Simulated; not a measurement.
# Ag8Se4, r2SCAN: a self-consistent calculation at fixed positions

Program: an electronic-structure code (development build), plane waves with its own PAW datasets. The cell is a known structure type with other elements put in, then strained and with its atoms displaced. It was generated, and needn't be a real material.

## Input

Lengths are in Å, energies in eV and positions fractional. Keys for the starting density, mixing and convergence are left out.

```yaml
crystal:
  lattice:
    - [7.752603, 0.066678, 0.06258]
    - [0.036924, 4.333813, -0.050979]
    - [3.092675, -0.059086, 7.407293]
  atoms:
    - { symbol: Ag, position: [0.654859, 0.129391, 0.35563] }
    - { symbol: Ag, position: [0.846445, 0.685624, 0.129438] }
    - { symbol: Ag, position: [0.315407, 0.839688, 0.638741] }
    - { symbol: Ag, position: [0.134823, 0.326246, 0.883643] }
    - { symbol: Ag, position: [0.332772, 0.804286, 0.984229] }
    - { symbol: Ag, position: [0.145518, 0.350374, 0.510651] }
    - { symbol: Ag, position: [0.685603, 0.199394, 0.994212] }
    - { symbol: Ag, position: [0.8245, 0.642299, 0.507707] }
    - { symbol: Se, position: [0.028578, 0.211629, 0.234999] }
    - { symbol: Se, position: [0.463339, 0.666809, 0.249176] }
    - { symbol: Se, position: [0.988507, 0.830721, 0.736682] }
    - { symbol: Se, position: [0.512086, 0.317702, 0.747519] }
kpoints:
  mp_grid: { grid: [3, 4, 3], shift: [0.0, 0.5, 0.0] }
magnetization:
  spin_polarized: false
scf:
  occupations: { method: methfessel_paxton, width: 0.1404 }
  lower_state_search: "off"
hamiltonian:
  pseudopotentials: { kind: paw }
  xc: r2scan
basis:
  ecutwfc: 500
```

## Result

- Free energy: -82744.6955 eV per cell, -6895.3913 eV per atom (its zero depends on the PAW datasets)
- Energy extrapolated to zero smearing: -82744.6966 eV per cell
- Valence electrons: 216
- k-points at the start of the run: 18
- Spin: not polarised

Electrons near each atom are the smooth valence density's integral over a sphere (radii in Å: Ag 1.40, Se 1.40). The spheres may overlap, only waves up to 11 Å⁻¹ are summed, and the values aren't ionic charges.

| Atom | Electrons |
|---|---|
| Ag 1 | 18.05 |
| Ag 2 | 18.08 |
| Ag 3 | 18.18 |
| Ag 4 | 18.10 |
| Ag 5 | 17.96 |
| Ag 6 | 18.00 |
| Ag 7 | 17.93 |
| Ag 8 | 17.96 |
| Se 9 | 15.01 |
| Se 10 | 14.96 |
| Se 11 | 15.17 |
| Se 12 | 15.00 |

Long-wave Fourier components of the smooth valence density, as the integral over the cell of the density times exp(-iG·r), in electrons:

| h k l | d, Å | Re | Im |
|---|---|---|---|
| 0 0 1 | 7.381 | 3.01 | 2.96 |
| 1 0 0 | 7.128 | 7.83 | -1.48 |
| 1 0 1 | 6.580 | 27.6 | 3.06 |
| 1 0 -1 | 4.345 | -38.3 | -2.12 |
| 0 1 0 | 4.332 | -5.58 | -0.08 |
| 1 0 2 | 3.977 | 5.45 | -5.34 |
| 2 0 1 | 3.858 | 1.21 | 3.11 |
| 0 1 -1 | 3.775 | 7.50 | -4.87 |
| 1 1 0 | 3.744 | -4.98 | -2.49 |
| 0 1 1 | 3.699 | 5.96 | -1.88 |
| 0 0 2 | 3.690 | 3.02 | -4.55 |
| 1 -1 0 | 3.662 | -14.5 | 4.47 |
| 1 1 1 | 3.622 | 3.39 | 4.29 |
| 1 -1 1 | 3.615 | 18.1 | 3.56 |

This state isn't known to be the ground state.
